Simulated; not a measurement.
# Ti12Tm4, r2SCAN: a self-consistent calculation at fixed positions

Program: an electronic-structure code (development build), plane waves with its own PAW datasets. The cell is a slab in vacuum. It was generated, and needn't be a real material.

## Input

Lengths are in Å, energies in eV and positions fractional. Keys for the starting density, mixing and convergence are left out.

```yaml
crystal:
  lattice:
    - [4.085474, 0.0, 0.0]
    - [0.107659, 4.035646, 0.0]
    - [0.0, 0.0, 25.398984]
  atoms:
    - { symbol: Ti, position: [0.978463, 0.459441, 0.03126] }
    - { symbol: Ti, position: [0.995928, 0.518598, 0.1973] }
    - { symbol: Ti, position: [0.992176, 0.509558, 0.360919] }
    - { symbol: Ti, position: [0.952651, 0.532485, 0.511074] }
    - { symbol: Ti, position: [0.500886, 0.97771, 0.044486] }
    - { symbol: Ti, position: [0.477483, 0.017198, 0.199098] }
    - { symbol: Ti, position: [0.470378, 0.049151, 0.357079] }
    - { symbol: Ti, position: [0.475204, 0.025883, 0.518245] }
    - { symbol: Ti, position: [0.497196, 0.517616, 0.122875] }
    - { symbol: Ti, position: [0.477491, 0.492149, 0.276793] }
    - { symbol: Ti, position: [0.481587, 0.517289, 0.432252] }
    - { symbol: Ti, position: [0.446506, 0.52271, 0.598126] }
    - { symbol: Tm, position: [0.992701, 0.998122, 0.117206] }
    - { symbol: Tm, position: [0.953403, 0.984587, 0.277058] }
    - { symbol: Tm, position: [0.968796, 0.005033, 0.433405] }
    - { symbol: Tm, position: [0.981303, 0.033882, 0.599825] }
kpoints:
  mp_grid: { grid: [5, 5, 1], shift: [0.0, 0.0, 0.0] }
magnetization:
  spin_polarized: false
scf:
  occupations: { method: fermi_dirac }
  lower_state_search: standard
hamiltonian:
  pseudopotentials: { kind: paw }
  xc: r2scan
basis:
  ecutwfc: 500
```

## Result

- Free energy: -81730.7441 eV per cell, -5108.1715 eV per atom (its zero depends on the PAW datasets)
- Energy extrapolated to zero smearing: -81730.1304 eV per cell
- Valence electrons: 236
- k-points at the start of the run: 13
- Spin: not polarised

Electrons near each atom are the smooth valence density's integral over a sphere (radii in Å: Ti 1.40, Tm 1.40). The spheres may overlap, only waves up to 11 Å⁻¹ are summed, and the values aren't ionic charges.

| Atom | Electrons |
|---|---|
| Ti 1 | 10.69 |
| Ti 2 | 11.12 |
| Ti 3 | 11.17 |
| Ti 4 | 11.00 |
| Ti 5 | 10.89 |
| Ti 6 | 11.11 |
| Ti 7 | 11.14 |
| Ti 8 | 10.99 |
| Ti 9 | 11.07 |
| Ti 10 | 11.08 |
| Ti 11 | 11.13 |
| Ti 12 | 10.84 |
| Tm 13 | 21.40 |
| Tm 14 | 21.39 |
| Tm 15 | 21.47 |
| Tm 16 | 21.14 |

Long-wave Fourier components of the smooth valence density, as its integral over the cell times exp(-iG·r), in electrons:

| h k l | d, Å | Re | Im |
|---|---|---|---|
| 0 0 1 | 25.399 | -48.4 | -96.3 |
| 0 0 2 | 12.700 | 24.2 | -35.6 |
| 0 0 3 | 8.466 | -8.38 | -3.18 |
| 0 0 4 | 6.350 | -17.2 | -24.6 |
| 0 0 5 | 5.080 | 12.8 | -16.7 |
| 0 0 6 | 4.233 | -31.6 | 22.9 |
| 1 0 0 | 4.084 | 36.6 | 6.69 |
| 0 1 0 | 4.036 | 37.0 | -2.44 |
| 1 0 1 | 4.032 | -6.17 | -13.5 |
| 1 0 -1 | 4.032 | -14.4 | 10.7 |
| 0 1 1 | 3.986 | -7.74 | -11.3 |
| 0 1 -1 | 3.986 | -11.9 | 16.2 |
| 1 0 2 | 3.888 | 1.09 | -5.58 |
| 1 0 -2 | 3.888 | 5.31 | 7.97 |

This state isn't known to be the ground state.
